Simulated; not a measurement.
# Be6WSr2Pt, PBE: a self-consistent calculation at fixed positions

Program: an electronic-structure code (development build), plane waves with its own PAW datasets. The cell is a known structure type with other elements put in, at an estimated volume. It was generated, and needn't be a real material.

## Input

Lengths are in Å, energies in eV and positions fractional. Keys for the starting density, mixing and convergence are left out.

```yaml
crystal:
  lattice:
    - [0.0, 4.131615, 4.131615]
    - [4.131615, 0.0, 4.131615]
    - [4.131615, 4.131615, 0.0]
  atoms:
    - { symbol: Be, position: [0.75, 0.25, 0.25] }
    - { symbol: Be, position: [0.25, 0.75, 0.25] }
    - { symbol: Be, position: [0.25, 0.75, 0.75] }
    - { symbol: Be, position: [0.75, 0.25, 0.75] }
    - { symbol: Be, position: [0.25, 0.25, 0.75] }
    - { symbol: Be, position: [0.75, 0.75, 0.25] }
    - { symbol: W, position: [0.0, 0.0, 0.0] }
    - { symbol: Sr, position: [0.25, 0.25, 0.25] }
    - { symbol: Sr, position: [0.75, 0.75, 0.75] }
    - { symbol: Pt, position: [0.5, 0.5, 0.5] }
kpoints:
  mp_grid: { grid: [4, 4, 4], shift: [0.0, 0.0, 0.0] }
magnetization:
  spin_polarized: false
scf:
  occupations: { method: fermi_dirac }
  lower_state_search: "off"
hamiltonian:
  pseudopotentials: { kind: paw }
  xc: pbe
basis:
  ecutwfc: 420
```

## Result

- Free energy: -30547.0933 eV per cell, -3054.7093 eV per atom (its zero depends on the PAW datasets)
- Energy extrapolated to zero smearing: -30547.0094 eV per cell
- Valence electrons: 64
- k-points at the start of the run: 8
- Spin: not polarised

Electrons near each atom are the smooth valence density's integral over a sphere (radii in Å: Be 1.31, W 1.40, Sr 1.40, Pt 1.40). The spheres may overlap, only waves up to 11 Å⁻¹ are summed, and the values aren't ionic charges.

| Atom | Electrons |
|---|---|
| Be 1 | 2.65 |
| Be 2 | 2.65 |
| Be 3 | 2.65 |
| Be 4 | 2.65 |
| Be 5 | 2.65 |
| Be 6 | 2.65 |
| W 7 | 13.38 |
| Sr 8 | 8.23 |
| Sr 9 | 8.23 |
| Pt 10 | 17.71 |

Long-wave Fourier components of the smooth valence density, as its integral over the cell times exp(-iG·r), in electrons:

| h k l | d, Å | Re | Im |
|---|---|---|---|
| 0 0 1 | 4.771 | -3.64 | 0.00 |
| 0 1 0 | 4.771 | -3.64 | 0.00 |
| 1 0 0 | 4.771 | -3.64 | 0.00 |
| 1 1 1 | 4.771 | -3.64 | 0.00 |
| 0 1 1 | 4.132 | 13.0 | 0.00 |
| 1 0 1 | 4.132 | 13.0 | 0.00 |
| 1 1 0 | 4.132 | 13.0 | 0.00 |
| 0 1 -1 | 2.921 | 25.7 | 0.00 |
| 1 0 -1 | 2.921 | 25.7 | 0.00 |
| 1 1 2 | 2.921 | 25.7 | 0.00 |
| 1 2 1 | 2.921 | 25.7 | 0.00 |
| 1 -1 0 | 2.921 | 25.7 | 0.00 |
| 2 1 1 | 2.921 | 25.7 | 0.00 |
| 0 1 2 | 2.491 | -3.10 | 0.00 |

This state isn't known to be the ground state.
